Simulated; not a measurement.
# Au4Sn4, PBE: a self-consistent calculation at fixed positions

Program: an electronic-structure code (development build), plane waves with its own PAW datasets. The cell is strained, with displaced atoms. It was generated, and needn't be a real material.

## Input

Lengths are in Å, energies in eV and positions fractional. Keys for the starting density, mixing and convergence are left out.

```yaml
crystal:
  lattice:
    - [6.404137, 3.738895, -0.020067]
    - [-2.128723, 3.728521, -0.015372]
    - [-0.002999, -0.024408, 5.568211]
  atoms:
    - { symbol: Au, position: [0.996118, 0.004233, 0.997137] }
    - { symbol: Au, position: [0.484046, 0.514676, 0.005385] }
    - { symbol: Au, position: [0.990824, 0.969902, 0.500411] }
    - { symbol: Au, position: [0.497419, 0.498369, 0.501453] }
    - { symbol: Sn, position: [0.17584, 0.493227, 0.267715] }
    - { symbol: Sn, position: [0.670487, 0.992742, 0.245462] }
    - { symbol: Sn, position: [0.326724, 0.987099, 0.736324] }
    - { symbol: Sn, position: [0.842811, 0.482475, 0.738873] }
kpoints:
  mp_grid: { grid: [3, 4, 3], shift: [0.0, 0.5, 0.5] }
magnetization:
  spin_polarized: false
scf:
  occupations: { method: fermi_dirac }
  lower_state_search: "off"
hamiltonian:
  pseudopotentials: { kind: paw }
  xc: pbe
basis:
  ecutwfc: 420
```

## Result

- Free energy: -76695.2105 eV per cell, -9586.9013 eV per atom (its zero depends on the PAW datasets)
- Energy extrapolated to zero smearing: -76695.1643 eV per cell
- Valence electrons: 132
- k-points at the start of the run: 18
- Spin: not polarised

Electrons near each atom are the smooth valence density's integral over a sphere (radii in Å: Au 1.40, Sn 1.40). The spheres may overlap, only waves up to 11 Å⁻¹ are summed, and the values aren't ionic charges.

| Atom | Electrons |
|---|---|
| Au 1 | 17.96 |
| Au 2 | 17.95 |
| Au 3 | 18.03 |
| Au 4 | 17.99 |
| Sn 5 | 12.26 |
| Sn 6 | 12.23 |
| Sn 7 | 12.24 |
| Sn 8 | 12.25 |

Long-wave Fourier components of the smooth valence density, as its integral over the cell times exp(-iG·r), in electrons:

| h k l | d, Å | Re | Im |
|---|---|---|---|
| 1 0 0 | 7.415 | 0.77 | -1.43 |
| 0 0 1 | 5.568 | -2.75 | -0.06 |
| 1 0 -1 | 4.464 | -0.91 | -2.21 |
| 1 0 1 | 4.441 | -0.20 | 1.66 |
| 0 1 0 | 4.293 | -0.18 | 3.34 |
| 1 1 0 | 3.731 | 36.8 | 3.01 |
| 2 0 0 | 3.708 | 34.3 | 6.35 |
| 1 -1 0 | 3.700 | 35.0 | 3.48 |
| 0 1 -1 | 3.412 | 1.07 | -1.96 |
| 0 1 1 | 3.388 | 1.72 | -0.83 |
| 1 1 -1 | 3.112 | -28.3 | -3.93 |
| 2 0 -1 | 3.094 | 28.9 | -0.74 |
| 1 1 1 | 3.087 | 30.6 | -1.35 |
| 1 -1 1 | 3.087 | 29.3 | 2.14 |

This state isn't known to be the ground state.
